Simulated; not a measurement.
# Sr3HfO3Ag2Hg4, PBE: a self-consistent calculation at fixed positions

Program: an electronic-structure code (development build), plane waves with its own PAW datasets. The cell is a stack of two films. It was generated, and needn't be a real material.

## Input

Lengths are in Å, energies in eV and positions fractional. Keys for the starting density, mixing and convergence are left out.

```yaml
crystal:
  lattice:
    - [4.305905, 0.003469, 0.003603]
    - [-0.00343, -4.272288, -0.006838]
    - [0.011854, 0.022758, 14.199882]
  atoms:
    - { symbol: Sr, position: [0.810297, 0.67965, 0.21884] }
    - { symbol: Hf, position: [0.327794, 0.198971, 0.07313] }
    - { symbol: O, position: [0.350042, 0.214425, 0.207628] }
    - { symbol: O, position: [0.349193, 0.699213, 0.062447] }
    - { symbol: O, position: [0.87187, 0.239796, 0.068882] }
    - { symbol: Ag, position: [0.040916, 0.948495, 0.382638] }
    - { symbol: Ag, position: [0.082304, 0.958195, 0.720845] }
    - { symbol: Hg, position: [0.077471, 0.460633, 0.548993] }
    - { symbol: Hg, position: [0.069752, 0.484171, 0.892138] }
    - { symbol: Hg, position: [0.568762, 0.490672, 0.389478] }
    - { symbol: Hg, position: [0.600525, 0.509004, 0.721756] }
    - { symbol: Sr, position: [0.545076, 0.960714, 0.547697] }
    - { symbol: Sr, position: [0.575573, 0.960958, 0.89903] }
kpoints:
  mp_grid: { grid: [4, 4, 2], shift: [0.5, 0.0, 0.5] }
magnetization:
  spin_polarized: false
scf:
  occupations: { method: fermi_dirac, width: 0.0577 }
  lower_state_search: "off"
hamiltonian:
  pseudopotentials: { kind: paw }
  xc: pbe
basis:
  ecutwfc: 420
```

## Result

- Free energy: -98496.3920 eV per cell, -7576.6455 eV per atom (its zero depends on the PAW datasets)
- Energy extrapolated to zero smearing: -98496.3689 eV per cell
- Valence electrons: 192
- k-points at the start of the run: 16
- Spin: not polarised

Electrons near each atom are the smooth valence density's integral over a sphere (radii in Å: Sr 1.40, Hf 1.40, O 0.95, Ag 1.40, Hg 1.40). The spheres may overlap, only waves up to 11 Å⁻¹ are summed, and the values aren't ionic charges.

| Atom | Electrons |
|---|---|
| Sr 1 | 8.05 |
| Hf 2 | 24.52 |
| O 3 | 5.65 |
| O 4 | 5.66 |
| O 5 | 5.68 |
| Ag 6 | 18.08 |
| Ag 7 | 18.05 |
| Hg 8 | 18.70 |
| Hg 9 | 18.70 |
| Hg 10 | 18.70 |
| Hg 11 | 18.63 |
| Sr 12 | 8.21 |
| Sr 13 | 8.18 |

Long-wave Fourier components of the smooth valence density, as its integral over the cell times exp(-iG·r), in electrons:

| h k l | d, Å | Re | Im |
|---|---|---|---|
| 0 0 1 | 14.200 | -3.41 | 8.05 |
| 0 0 2 | 7.100 | 9.24 | -0.16 |
| 0 0 3 | 4.733 | 10.4 | -37.0 |
| 1 0 0 | 4.306 | 7.52 | -22.1 |
| 0 1 0 | 4.272 | -16.4 | -12.7 |
| 1 0 1 | 4.122 | -12.0 | -4.42 |
| 1 0 -1 | 4.119 | -7.19 | -28.8 |
| 0 1 -1 | 4.095 | 16.5 | -9.22 |
| 0 1 1 | 4.088 | -2.76 | -29.4 |
| 1 0 2 | 3.684 | -14.5 | -6.19 |
| 1 0 -2 | 3.679 | 16.0 | -29.2 |
| 0 1 -2 | 3.666 | 14.0 | -9.08 |
| 0 1 2 | 3.655 | -23.8 | -25.1 |
| 0 0 4 | 3.550 | -16.2 | -3.25 |

This state isn't known to be the ground state.
